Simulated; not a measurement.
# Cl8SbI3, a composed functional: a self-consistent calculation at fixed positions

Program: an electronic-structure code (development build), plane waves with its own PAW datasets. The cell is a slab in vacuum. It was generated, and needn't be a real material.

## Input

Lengths are in Å, energies in eV and positions fractional. Keys for the starting density, mixing and convergence are left out.

```yaml
crystal:
  lattice:
    - [7.237311, 0.0, 0.0]
    - [0.060945, -7.704531, 0.0]
    - [0.0, 0.0, 17.052631]
  atoms:
    - { symbol: Cl, position: [0.276494, 0.050304, 0.111276] }
    - { symbol: Cl, position: [0.792012, 0.888898, 0.110956] }
    - { symbol: Cl, position: [0.311884, 0.450439, 0.250796] }
    - { symbol: Cl, position: [0.933456, 0.393757, 0.377012] }
    - { symbol: Cl, position: [0.77515, 0.490853, 0.200243] }
    - { symbol: Cl, position: [0.309066, 0.430224, 0.020581] }
    - { symbol: Sb, position: [0.609511, 0.442917, 0.311474] }
    - { symbol: I, position: [0.100098, 0.921369, 0.307414] }
    - { symbol: I, position: [0.299087, 0.78668, 0.175045] }
    - { symbol: I, position: [0.780106, 0.169443, 0.035599] }
    - { symbol: Cl, position: [0.607441, 0.73027, 0.344629] }
    - { symbol: Cl, position: [0.638162, 0.135427, 0.26199] }
kpoints:
  mp_grid: { grid: [3, 3, 1], shift: [0.5, 0.5, 0.0] }
magnetization:
  spin_polarized: false
scf:
  occupations: { method: fermi_dirac }
  lower_state_search: "off"
hamiltonian:
  pseudopotentials: { kind: paw }
  xc: { exchange: { rpbe: 0.56, pbe: 0.44 }, correlation: lda }
basis:
  ecutwfc: 420
```

## Result

- Free energy: -38084.7040 eV per cell, -3173.7253 eV per atom (its zero depends on the PAW datasets)
- Energy extrapolated to zero smearing: -38084.5580 eV per cell
- Valence electrons: 122
- k-points at the start of the run: 5
- Spin: not polarised

Electrons near each atom are the smooth valence density's integral over a sphere (radii in Å: Cl 1.28, Sb 1.40, I 1.40). The spheres may overlap, only waves up to 11 Å⁻¹ are summed, and the values aren't ionic charges.

| Atom | Electrons |
|---|---|
| Cl 1 | 6.18 |
| Cl 2 | 6.06 |
| Cl 3 | 6.22 |
| Cl 4 | 6.12 |
| Cl 5 | 6.29 |
| Cl 6 | 6.00 |
| Sb 7 | 13.14 |
| I 8 | 14.95 |
| I 9 | 14.93 |
| I 10 | 14.88 |
| Cl 11 | 6.25 |
| Cl 12 | 6.17 |

Long-wave Fourier components of the smooth valence density, as the integral over the cell of the density times exp(-iG·r), in electrons:

| h k l | d, Å | Re | Im |
|---|---|---|---|
| 0 0 1 | 17.053 | 22.5 | -87.9 |
| 0 0 2 | 8.526 | -28.3 | -4.03 |
| 0 1 0 | 7.705 | 3.14 | -1.31 |
| 1 0 0 | 7.237 | -5.71 | 5.52 |
| 0 1 1 | 7.021 | 21.8 | -8.78 |
| 0 1 -1 | 7.021 | 3.86 | -8.40 |
| 1 0 1 | 6.662 | -3.49 | 6.12 |
| 1 0 -1 | 6.662 | -1.39 | -6.86 |
| 0 1 2 | 5.716 | 10.3 | -34.2 |
| 0 1 -2 | 5.716 | 2.05 | -4.21 |
| 0 0 3 | 5.684 | 27.1 | 2.38 |
| 1 0 2 | 5.518 | -1.03 | 14.2 |
| 1 0 -2 | 5.518 | 17.0 | 7.51 |
| 1 1 0 | 5.296 | 40.0 | -6.90 |

This state isn't known to be the ground state.
